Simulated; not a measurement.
# N2Nb2Cr2, r2SCAN: a self-consistent calculation at fixed positions

Program: an electronic-structure code (development build), plane waves with its own PAW datasets. The cell is strained, with displaced atoms. It was generated, and needn't be a real material.

## Input

Lengths are in Å, energies in eV and positions fractional. Keys for the starting density, mixing and convergence are left out.

```yaml
crystal:
  lattice:
    - [3.012701, -0.007266, 0.003518]
    - [-0.007266, 2.985051, 0.029349]
    - [0.008561, 0.071424, 7.275656]
  atoms:
    - { symbol: "N", position: [0.008247, 0.52251, 0.350064] }
    - { symbol: "N", position: [0.497354, 0.047831, 0.656388] }
    - { symbol: Nb, position: [0.988228, 0.491611, 0.671025] }
    - { symbol: Nb, position: [0.512749, 0.01134, 0.329546] }
    - { symbol: Cr, position: [0.990975, 0.495235, 0.097017] }
    - { symbol: Cr, position: [0.497662, 0.993919, 0.920961] }
kpoints:
  mp_grid: { grid: [6, 6, 3], shift: [0.0, 0.5, 0.5] }
magnetization:
  spin_polarized: false
scf:
  occupations: { method: methfessel_paxton, width: 0.1774 }
  lower_state_search: "off"
hamiltonian:
  pseudopotentials: { kind: paw }
  xc: r2scan
basis:
  ecutwfc: 500
```

## Result

- Free energy: -16666.4764 eV per cell, -2777.7461 eV per atom (its zero depends on the PAW datasets)
- Energy extrapolated to zero smearing: -16666.4758 eV per cell
- Valence electrons: 64
- k-points at the start of the run: 54
- Spin: not polarised

Electrons near each atom are the smooth valence density's integral over a sphere (radii in Å: N 1.02, Nb 1.40, Cr 1.40). The spheres may overlap, only waves up to 11 Å⁻¹ are summed, and the values aren't ionic charges.

| Atom | Electrons |
|---|---|
| N 1 | 5.28 |
| N 2 | 5.26 |
| Nb 3 | 11.90 |
| Nb 4 | 11.89 |
| Cr 5 | 14.25 |
| Cr 6 | 14.03 |

Long-wave Fourier components of the smooth valence density, as the integral over the cell of the density times exp(-iG·r), in electrons:

| h k l | d, Å | Re | Im |
|---|---|---|---|
| 0 0 1 | 7.275 | 5.85 | -1.12 |
| 0 0 2 | 3.637 | -2.15 | -0.94 |
| 1 0 0 | 3.013 | -0.02 | 1.23 |
| 0 1 0 | 2.985 | -0.13 | -1.32 |
| 1 0 1 | 2.786 | -0.32 | -3.66 |
| 1 0 -1 | 2.781 | -0.91 | 3.63 |
| 0 1 1 | 2.780 | 1.43 | 4.21 |
| 0 1 -1 | 2.742 | -0.09 | -2.82 |
| 0 0 3 | 2.425 | 14.2 | -0.14 |
| 0 1 2 | 2.330 | -0.11 | 17.4 |
| 1 0 2 | 2.323 | -0.80 | -16.9 |
| 1 0 -2 | 2.317 | -1.94 | 16.3 |
| 0 1 -2 | 2.285 | 2.87 | -15.8 |
| 1 -1 0 | 2.126 | -26.8 | -1.01 |

This state isn't known to be the ground state. Spin polarisation was switched off, and a magnetic state may lie much lower.
